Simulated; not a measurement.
# Sn2Pd2, a composed functional: a self-consistent calculation at fixed positions

Program: an electronic-structure code (development build), plane waves with its own PAW datasets. The cell is a known structure type with other elements put in, at an estimated volume. It was generated, and needn't be a real material.

## Input

Lengths are in Å, energies in eV and positions fractional. Keys for the starting density, mixing and convergence are left out.

```yaml
crystal:
  lattice:
    - [2.01209034, 3.48504129, 0.0]
    - [-2.01209034, 3.48504129, 0.0]
    - [0.0, 0.0, 5.61767524]
  atoms:
    - { symbol: Sn, position: [0.3333, 0.3334, 0.25], spin: 0.0 }
    - { symbol: Sn, position: [0.6666, 0.6667, 0.75], spin: 0.0 }
    - { symbol: Pd, position: [0.0, 0.0, 0.0], spin: 1.0 }
    - { symbol: Pd, position: [0.0, 0.0, 0.5], spin: 1.0 }
kpoints:
  mp_grid: { grid: [3, 3, 2], shift: [0, 0, 0] }
magnetization:
  spin_polarized: true
scf:
  occupations: { method: fermi_dirac }
hamiltonian:
  pseudopotentials: { kind: paw }
  xc: { exchange: pbe, correlation: pbe, exx: { coeff: 0.213 } }
basis:
  ecutwfc: 420
```

## Result

The hybrid ran on the mesh above. Its free energy and density were then corrected to a 5×5×3 mesh, by adding the change that a PBE run showed between the two meshes.

- Free energy: -26005.4499 eV per cell, -6501.3625 eV per atom (its zero depends on the PAW datasets)
- Valence electrons: 64
- k-points at the start of the run: 8
- Spin: collinear, with every site's spin moment under 0.01 μB

Electrons near each atom are the smooth valence density's integral over a sphere (radii in Å: Sn 1.40, Pd 1.40). The spheres may overlap, only waves up to 11 Å⁻¹ are summed, and the values aren't ionic charges.

| Atom | Electrons |
|---|---|
| Sn 1 | 12.29 |
| Sn 2 | 12.29 |
| Pd 3 | 17.53 |
| Pd 4 | 17.53 |

Long-wave Fourier components of the smooth valence density, as the integral over the cell of the density times exp(-iG·r), in electrons:

| h k l | d, Å | Re | Im |
|---|---|---|---|
| 0 1 0 | 3.485 | 16.8 | 0.00 |
| 1 0 0 | 3.485 | 16.8 | 0.00 |
| 1 1 0 | 3.485 | 16.8 | 0.00 |
| 0 1 1 | 2.962 | -13.9 | 0.00 |
| 0 1 -1 | 2.962 | 13.9 | 0.00 |
| 1 0 1 | 2.962 | -13.9 | 0.00 |
| 1 0 -1 | 2.962 | 13.9 | 0.00 |
| 1 1 1 | 2.962 | 13.9 | 0.00 |
| 1 1 -1 | 2.962 | -13.9 | 0.00 |
| 0 0 2 | 2.809 | 6.79 | 0.00 |
| 0 1 2 | 2.187 | 22.6 | 0.00 |
| 0 1 -2 | 2.187 | 22.6 | 0.00 |
| 1 0 2 | 2.187 | 22.6 | 0.00 |
| 1 0 -2 | 2.187 | 22.6 | 0.00 |

This state isn't known to be the ground state.
